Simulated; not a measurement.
# Pa2Na6F16, a composed functional: a self-consistent calculation at fixed positions

Program: an electronic-structure code (development build), plane waves with its own PAW datasets. The cell is disordered. It was generated, and needn't be a real material.

## Input

Lengths are in Å, energies in eV and positions fractional. Keys for the starting density, mixing and convergence are left out.

```yaml
crystal:
  lattice:
    - [6.255171, 0.547196, 0.0077]
    - [1.120779, 7.902073, -1.101823]
    - [-0.019013, -0.056515, 6.834623]
  atoms:
    - { symbol: Pa, position: [0.286468, 0.916442, 0.840731] }
    - { symbol: Pa, position: [0.8651, 0.061656, 0.516291] }
    - { symbol: Na, position: [0.378484, 0.273404, 0.694879] }
    - { symbol: Na, position: [0.386957, 0.948025, 0.362592] }
    - { symbol: Na, position: [0.941651, 0.636347, 0.409818] }
    - { symbol: Na, position: [0.736964, 0.637224, 0.94861] }
    - { symbol: Na, position: [0.748079, 0.032609, 0.978607] }
    - { symbol: Na, position: [0.08346, 0.258266, 0.204267] }
    - { symbol: F, position: [0.619942, 0.801529, 0.591977] }
    - { symbol: F, position: [0.472287, 0.181669, 0.221024] }
    - { symbol: F, position: [0.399291, 0.546927, 0.878349] }
    - { symbol: F, position: [0.497378, 0.641591, 0.284063] }
    - { symbol: F, position: [0.009566, 0.343425, 0.602209] }
    - { symbol: F, position: [0.233403, 0.560994, 0.629618] }
    - { symbol: F, position: [0.063815, 0.961672, 0.172196] }
    - { symbol: F, position: [0.936579, 0.803249, 0.732185] }
    - { symbol: F, position: [0.501909, 0.48793, 0.091762] }
    - { symbol: F, position: [0.319351, 0.705811, 0.505804] }
    - { symbol: F, position: [0.75179, 0.852498, 0.226435] }
    - { symbol: F, position: [0.583627, 0.603184, 0.508312] }
    - { symbol: F, position: [0.705117, 0.325237, 0.131616] }
    - { symbol: F, position: [0.877969, 0.310699, 0.812704] }
    - { symbol: F, position: [0.7509, 0.452156, 0.613389] }
    - { symbol: F, position: [0.290217, 0.402943, 0.027967] }
kpoints:
  mp_grid: { grid: [3, 3, 3], shift: [0.0, 0.5, 0.0] }
magnetization:
  spin_polarized: false
scf:
  occupations: { method: gaussian, width: 0.0374 }
  lower_state_search: "off"
hamiltonian:
  pseudopotentials: { kind: paw }
  xc: { exchange: pbe, correlation: lda }
basis:
  ecutwfc: 420
```

## Result

- Free energy: -49557.8709 eV per cell, -2064.9113 eV per atom (its zero depends on the PAW datasets)
- Energy extrapolated to zero smearing: -49557.8607 eV per cell
- Valence electrons: 192
- k-points at the start of the run: 14
- Spin: not polarised

Electrons near each atom are the smooth valence density's integral over a sphere (radii in Å: Pa 1.40, Na 1.40, F 0.96). The spheres may overlap, only waves up to 11 Å⁻¹ are summed, and the values aren't ionic charges.

| Atom | Electrons |
|---|---|
| Pa 1 | 9.59 |
| Pa 2 | 9.56 |
| Na 3 | 8.33 |
| Na 4 | 8.42 |
| Na 5 | 8.26 |
| Na 6 | 8.23 |
| Na 7 | 8.37 |
| Na 8 | 8.32 |
| F 9 | 6.73 |
| F 10 | 6.66 |
| F 11 | 6.64 |
| F 12 | 6.68 |
| F 13 | 6.72 |
| F 14 | 6.65 |
| F 15 | 6.72 |
| F 16 | 6.69 |
| F 17 | 6.63 |
| F 18 | 6.71 |
| F 19 | 6.72 |
| F 20 | 6.72 |
| F 21 | 6.66 |
| F 22 | 6.69 |
| F 23 | 6.65 |
| F 24 | 6.69 |

Long-wave Fourier components of the smooth valence density, as its integral over the cell times exp(-iG·r), in electrons:

| h k l | d, Å | Re | Im |
|---|---|---|---|
| 0 1 0 | 7.765 | -11.9 | 7.78 |
| 0 0 1 | 6.759 | -8.19 | 2.19 |
| 1 0 0 | 6.117 | -11.5 | 9.37 |
| 0 1 -1 | 5.520 | 4.58 | -5.56 |
| 1 1 0 | 5.439 | 10.0 | -9.50 |
| 0 1 1 | 4.760 | -0.39 | -30.9 |
| 1 0 1 | 4.608 | -4.18 | 10.0 |
| 1 0 -1 | 4.466 | -8.71 | -6.21 |
| 1 1 -1 | 4.405 | 11.2 | 9.44 |
| 1 -1 0 | 4.351 | 18.6 | 13.2 |
| 1 1 1 | 4.088 | 6.39 | 14.3 |
| 0 2 0 | 3.883 | 1.79 | 5.20 |
| 1 -1 1 | 3.848 | 12.8 | -12.7 |
| 1 2 0 | 3.675 | -3.50 | 9.24 |

This state isn't known to be the ground state.
